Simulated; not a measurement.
# CaSnB2O6, Hartree-Fock: a self-consistent calculation at fixed positions

Program: an electronic-structure code (development build), plane waves with its own PAW datasets. The cell matches entry 9009324 of the Crystallography Open Database, at 0.992 times its volume per atom.

## Input

Lengths are in Å, energies in eV and positions fractional. Keys for the starting density, mixing and convergence are left out.

```yaml
crystal:
  lattice:
    - [2.422269, 4.195491, 0.0]
    - [-2.422269, 4.195491, 0.0]
    - [-2.422269, 1.398494, 5.345147]
  atoms:
    - { symbol: Ca, position: [0.0, 0.0, 0.0] }
    - { symbol: Sn, position: [0.5, 0.0, 0.5] }
    - { symbol: B, position: [0.2395, 0.521, 0.7185] }
    - { symbol: B, position: [0.7605, 0.479, 0.2815] }
    - { symbol: O, position: [0.508, 0.219, 0.7251] }
    - { symbol: O, position: [0.273, 0.7829, 0.7251] }
    - { symbol: O, position: [0.9441, 0.5479, 0.7251] }
    - { symbol: O, position: [0.492, 0.781, 0.2749] }
    - { symbol: O, position: [0.727, 0.2171, 0.2749] }
    - { symbol: O, position: [0.0559, 0.4521, 0.2749] }
kpoints:
  mp_grid: { grid: [3, 3, 2], shift: [0, 0, 0] }
magnetization:
  spin_polarized: false
scf:
  occupations: { method: cold, width: 0.147 }
hamiltonian:
  pseudopotentials: { kind: paw }
  xc: hf
basis:
  ecutwfc: 420
```

## Result

The hybrid ran on the mesh above. Its free energy and density were then corrected to a 5×5×4 mesh, by adding the change that a PBE run showed between the two meshes.

- Free energy: -11437.0536 eV per cell, -1143.7054 eV per atom (its zero depends on the PAW datasets)
- Valence electrons: 66
- k-points at the start of the run: 10
- Spin: not polarised

Electrons near each atom are the smooth valence density's integral over a sphere (radii in Å: Ca 1.40, Sn 1.40, B 1.15, O 0.95). The spheres may overlap, only waves up to 11 Å⁻¹ are summed, and the values aren't ionic charges.

| Atom | Electrons |
|---|---|
| Ca 1 | 8.43 |
| Sn 2 | 12.58 |
| B 3 | 5.34 |
| B 4 | 5.34 |
| O 5 | 6.05 |
| O 6 | 6.05 |
| O 7 | 6.05 |
| O 8 | 6.05 |
| O 9 | 6.05 |
| O 10 | 6.05 |

Long-wave Fourier components of the smooth valence density, as its integral over the cell times exp(-iG·r), in electrons:

| h k l | d, Å | Re | Im |
|---|---|---|---|
| 0 0 1 | 5.345 | -9.33 | 0.00 |
| 1 0 0 | 4.059 | -4.80 | 0.00 |
| 0 1 1 | 4.059 | -4.80 | 0.00 |
| 1 1 0 | 4.059 | -4.80 | 0.00 |
| 0 1 0 | 3.717 | 7.20 | 0.00 |
| 1 0 -1 | 3.717 | 7.20 | 0.00 |
| 1 1 1 | 3.717 | 7.20 | 0.00 |
| 1 0 1 | 2.898 | 20.8 | 0.00 |
| 0 1 2 | 2.898 | 20.8 | 0.00 |
| 1 1 -1 | 2.898 | 20.8 | 0.00 |
| 0 0 2 | 2.673 | -13.8 | 0.00 |
| 0 1 -1 | 2.548 | 1.50 | 0.00 |
| 1 0 -2 | 2.548 | 1.50 | 0.00 |
| 1 1 2 | 2.548 | 1.50 | 0.00 |

This state isn't known to be the ground state.
